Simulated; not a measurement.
# O8Te2S2, r2SCAN: a self-consistent calculation at fixed positions

Program: an electronic-structure code (development build), plane waves with its own PAW datasets. The cell is a known structure type with other elements put in, at an estimated volume, with no exact symmetry. It was generated, and needn't be a real material.

## Input

Lengths are in Å, energies in eV and positions fractional. Keys for the starting density, mixing and convergence are left out.

```yaml
crystal:
  lattice:
    - [4.273847, 0.0, 0.0]
    - [-0.081474, 6.574121, 0.0]
    - [-2.091821, -3.291981, 6.106362]
  atoms:
    - { symbol: O, position: [0.358, 0.786, 0.207] }
    - { symbol: Te, position: [0.3593, 0.113, 0.2257] }
    - { symbol: O, position: [0.832, 0.251, 0.494] }
    - { symbol: O, position: [0.695, 0.057, 0.1] }
    - { symbol: O, position: [0.353, 0.422, 0.22] }
    - { symbol: O, position: [0.84, 0.758, 0.508] }
    - { symbol: S, position: [0.8841, 0.373, 0.7582] }
    - { symbol: Te, position: [0.6364, 0.8902, 0.7798] }
    - { symbol: O, position: [0.098, 0.958, 0.906] }
    - { symbol: O, position: [0.644, 0.578, 0.787] }
    - { symbol: O, position: [0.626, 0.195, 0.769] }
    - { symbol: S, position: [0.6283, 0.6174, 0.2464] }
kpoints:
  mp_grid: { grid: [5, 3, 3], shift: [0.0, 0.5, 0.0] }
magnetization:
  spin_polarized: false
scf:
  occupations: { method: fermi_dirac, width: 0.1432 }
  lower_state_search: "off"
hamiltonian:
  pseudopotentials: { kind: paw }
  xc: r2scan
basis:
  ecutwfc: 500
```

## Result

- Free energy: -20340.5056 eV per cell, -1695.0421 eV per atom (its zero depends on the PAW datasets)
- Energy extrapolated to zero smearing: -20340.5056 eV per cell
- Valence electrons: 92
- k-points at the start of the run: 23
- Spin: not polarised

Electrons near each atom are the smooth valence density's integral over a sphere (radii in Å: O 0.95, Te 1.40, S 1.32). The spheres may overlap, only waves up to 11 Å⁻¹ are summed, and the values aren't ionic charges.

| Atom | Electrons |
|---|---|
| O 1 | 5.78 |
| Te 2 | 14.45 |
| O 3 | 5.76 |
| O 4 | 5.87 |
| O 5 | 5.83 |
| O 6 | 5.77 |
| S 7 | 6.62 |
| Te 8 | 14.46 |
| O 9 | 5.87 |
| O 10 | 5.78 |
| O 11 | 5.83 |
| S 12 | 6.73 |

Long-wave Fourier components of the smooth valence density, as its integral over the cell times exp(-iG·r), in electrons:

| h k l | d, Å | Re | Im |
|---|---|---|---|
| 0 0 1 | 6.106 | 7.39 | -0.09 |
| 0 1 -1 | 5.791 | 17.8 | -0.20 |
| 0 1 0 | 5.787 | 17.8 | -0.69 |
| 1 0 0 | 4.035 | -19.5 | 14.5 |
| 1 0 -1 | 4.033 | 19.3 | -14.7 |
| 1 -1 0 | 3.603 | 0.01 | 0.10 |
| 1 1 -1 | 3.563 | 0.10 | 0.03 |
| 0 1 -2 | 3.462 | 2.16 | 0.85 |
| 0 1 1 | 3.460 | 1.77 | 1.40 |
| 0 2 -1 | 3.287 | 30.8 | -1.25 |
| 1 -1 1 | 3.105 | -7.28 | -1.28 |
| 1 -1 -1 | 3.102 | 7.50 | 2.24 |
| 1 1 0 | 3.078 | -7.85 | -1.07 |
| 1 1 -2 | 3.077 | 7.66 | 1.98 |

This state isn't known to be the ground state.
